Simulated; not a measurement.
# GdK15F16, r2SCAN: a self-consistent calculation at fixed positions

Program: an electronic-structure code (development build), plane waves with its own PAW datasets. The cell is a crystal's, with a point defect. It was generated, and needn't be a real material.

## Input

Lengths are in Å, energies in eV and positions fractional. Keys for the starting density, mixing and convergence are left out.

```yaml
crystal:
  lattice:
    - [-5.41901836, 5.41901836, 5.41901836]
    - [5.41901836, -5.41901836, 5.41901836]
    - [5.41901836, 5.41901836, -5.41901836]
  atoms:
    - { symbol: Gd, position: [0.0, 0.0, 0.0], spin: 7.0 }
    - { symbol: K, position: [0.0, 0.25, 0.75] }
    - { symbol: K, position: [0.0, 0.5, 0.5] }
    - { symbol: K, position: [0.0, 0.75, 0.25] }
    - { symbol: K, position: [0.25, 0.0, 0.75] }
    - { symbol: K, position: [0.25, 0.25, 0.5] }
    - { symbol: K, position: [0.25, 0.5, 0.25] }
    - { symbol: K, position: [0.25, 0.75, 0.0] }
    - { symbol: K, position: [0.5, 0.0, 0.5] }
    - { symbol: K, position: [0.5, 0.25, 0.25] }
    - { symbol: K, position: [0.5, 0.5, 0.0] }
    - { symbol: K, position: [0.5, 0.75, 0.75] }
    - { symbol: K, position: [0.75, 0.0, 0.25] }
    - { symbol: K, position: [0.75, 0.25, 0.0] }
    - { symbol: K, position: [0.75, 0.5, 0.75] }
    - { symbol: K, position: [0.75, 0.75, 0.5] }
    - { symbol: F, position: [0.5, 0.5, 0.5] }
    - { symbol: F, position: [0.5, 0.75, 0.25] }
    - { symbol: F, position: [0.5, 0.0, 0.0] }
    - { symbol: F, position: [0.5, 0.25, 0.75] }
    - { symbol: F, position: [0.75, 0.5, 0.25] }
    - { symbol: F, position: [0.75, 0.75, 0.0] }
    - { symbol: F, position: [0.75, 0.0, 0.75] }
    - { symbol: F, position: [0.75, 0.25, 0.5] }
    - { symbol: F, position: [0.0, 0.5, 0.0] }
    - { symbol: F, position: [0.0, 0.75, 0.75] }
    - { symbol: F, position: [0.0, 0.0, 0.5] }
    - { symbol: F, position: [0.0, 0.25, 0.25] }
    - { symbol: F, position: [0.25, 0.5, 0.75] }
    - { symbol: F, position: [0.25, 0.75, 0.5] }
    - { symbol: F, position: [0.25, 0.0, 0.25] }
    - { symbol: F, position: [0.25, 0.25, 0.0] }
kpoints:
  mp_grid: { grid: [3, 3, 3], shift: [0.0, 0.0, 0.0] }
magnetization:
  spin_polarized: true
scf:
  occupations: { method: gaussian, width: 0.0132 }
hamiltonian:
  pseudopotentials: { kind: paw }
  xc: r2scan
basis:
  ecutwfc: 500
total_charge: 2
```

## Result

- Free energy: -45495.6734 eV per cell, -1421.7398 eV per atom (its zero depends on the PAW datasets)
- Energy extrapolated to zero smearing: -45495.6734 eV per cell
- Valence electrons: 263
- k-points at the start of the run: 4
- Spin: collinear

Electrons near each atom are the smooth valence density's integral over a sphere (radii in Å: Gd 1.40, K 1.40, F 0.96). The spheres may overlap, only waves up to 11 Å⁻¹ are summed, and the values aren't ionic charges. The spin moments are the program's own, from other spheres that don't overlap.

| Atom | Electrons | Spin moment, μB |
|---|---|---|
| Gd 1 | 15.18 | 6.97 |
| K 2 | 7.85 | 0.00 |
| K 3 | 7.84 | 0.00 |
| K 4 | 7.85 | 0.00 |
| K 5 | 7.85 | 0.00 |
| K 6 | 7.85 | 0.00 |
| K 7 | 7.85 | 0.00 |
| K 8 | 7.85 | 0.00 |
| K 9 | 7.84 | 0.00 |
| K 10 | 7.85 | 0.00 |
| K 11 | 7.84 | 0.00 |
| K 12 | 7.85 | 0.00 |
| K 13 | 7.85 | 0.00 |
| K 14 | 7.85 | 0.00 |
| K 15 | 7.85 | 0.00 |
| K 16 | 7.85 | 0.00 |
| F 17 | 6.70 | 0.00 |
| F 18 | 6.70 | 0.00 |
| F 19 | 6.70 | 0.00 |
| F 20 | 6.70 | 0.00 |
| F 21 | 6.70 | 0.00 |
| F 22 | 6.67 | -0.01 |
| F 23 | 6.67 | -0.01 |
| F 24 | 6.70 | 0.00 |
| F 25 | 6.70 | 0.00 |
| F 26 | 6.67 | -0.01 |
| F 27 | 6.70 | 0.00 |
| F 28 | 6.67 | -0.01 |
| F 29 | 6.70 | 0.00 |
| F 30 | 6.70 | 0.00 |
| F 31 | 6.67 | -0.01 |
| F 32 | 6.67 | -0.01 |

Long-wave Fourier components of the smooth valence density, as its integral over the cell times exp(-iG·r), in electrons:

| h k l | d, Å | Re | Im |
|---|---|---|---|
| 1 0 -1 | 7.664 | 7.48 | 0.00 |
| 1 -1 0 | 7.664 | 7.48 | 0.00 |
| 0 0 1 | 7.664 | 7.48 | 0.00 |
| 0 1 0 | 7.664 | 7.48 | 0.00 |
| 0 1 -1 | 7.664 | 7.48 | 0.00 |
| 1 0 0 | 7.664 | 7.48 | 0.00 |
| 1 -1 -1 | 5.419 | 6.73 | 0.00 |
| 1 1 -1 | 5.419 | 6.73 | 0.00 |
| 1 -1 1 | 5.419 | 6.73 | 0.00 |
| 2 -1 -1 | 4.425 | 6.63 | 0.00 |
| 0 1 1 | 4.425 | 6.63 | 0.00 |
| 0 1 -2 | 4.425 | 6.63 | 0.00 |
| 0 2 -1 | 4.425 | 6.63 | 0.00 |
| 1 0 1 | 4.425 | 6.63 | 0.00 |

This state isn't known to be the ground state.
